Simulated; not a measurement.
# Si2La2S, LDA with spin-orbit coupling: a self-consistent calculation at fixed positions

Program: an electronic-structure code (development build), plane waves with its own PAW datasets. The cell is a known structure type with other elements put in, at an estimated volume. It was generated, and needn't be a real material.

## Input

Lengths are in Å, energies in eV and positions fractional. Keys for the starting density, mixing and convergence are left out.

```yaml
crystal:
  lattice:
    - [4.256179, 0.0, 0.0]
    - [-2.128089, 3.685962, 0.0]
    - [0.0, 0.0, 7.294054]
  atoms:
    - { symbol: Si, position: [0.6667, 0.3333, 0.6287] }
    - { symbol: Si, position: [0.3333, 0.6667, 0.3713] }
    - { symbol: La, position: [0.66667, 0.33333, 0.27929] }
    - { symbol: La, position: [0.33333, 0.66667, 0.72071] }
    - { symbol: S, position: [0.0, 0.0, 0.0] }
kpoints:
  mp_grid: { grid: [5, 5, 3], shift: [0.0, 0.0, 0.5] }
magnetization:
  noncollinear: true
  spin_orbit: true
scf:
  occupations: { method: fermi_dirac, width: 0.018 }
hamiltonian:
  pseudopotentials: { kind: paw_fr }
  xc: lda
basis:
  ecutwfc: 420
```

## Result

- Free energy: -14248.5811 eV per cell, -2849.7162 eV per atom (its zero depends on the PAW datasets)
- Energy extrapolated to zero smearing: -14248.5766 eV per cell
- Valence electrons: 36
- k-points at the start of the run: 24
- Spin: spinor wavefunctions, with every site's spin moment under 0.01 μB

Electrons near each atom are the smooth valence density's integral over a sphere (radii in Å: Si 1.40, La 1.40, S 1.32). The spheres may overlap, only waves up to 11 Å⁻¹ are summed, and the values aren't ionic charges.

| Atom | Electrons |
|---|---|
| Si 1 | 3.74 |
| Si 2 | 3.74 |
| La 3 | 8.64 |
| La 4 | 8.64 |
| S 5 | 5.17 |

Long-wave Fourier components of the smooth valence density, as its integral over the cell times exp(-iG·r), in electrons:

| h k l | d, Å | Re | Im |
|---|---|---|---|
| 0 0 1 | 7.294 | -2.62 | 0.00 |
| 0 1 0 | 3.686 | -3.70 | 0.00 |
| 1 0 0 | 3.686 | -3.70 | 0.00 |
| 1 -1 0 | 3.686 | -3.70 | 0.00 |
| 0 0 2 | 3.647 | -6.51 | 0.00 |
| 0 1 1 | 3.290 | -1.30 | 0.00 |
| 0 1 -1 | 3.290 | 11.1 | 0.00 |
| 1 0 1 | 3.290 | 11.1 | 0.00 |
| 1 0 -1 | 3.290 | -1.30 | 0.00 |
| 1 -1 1 | 3.290 | -1.30 | 0.00 |
| 1 -1 -1 | 3.290 | 11.1 | 0.00 |
| 0 1 2 | 2.592 | 5.57 | 0.00 |
| 0 1 -2 | 2.592 | 4.01 | 0.00 |
| 1 0 2 | 2.592 | 4.01 | 0.00 |

This state isn't known to be the ground state.
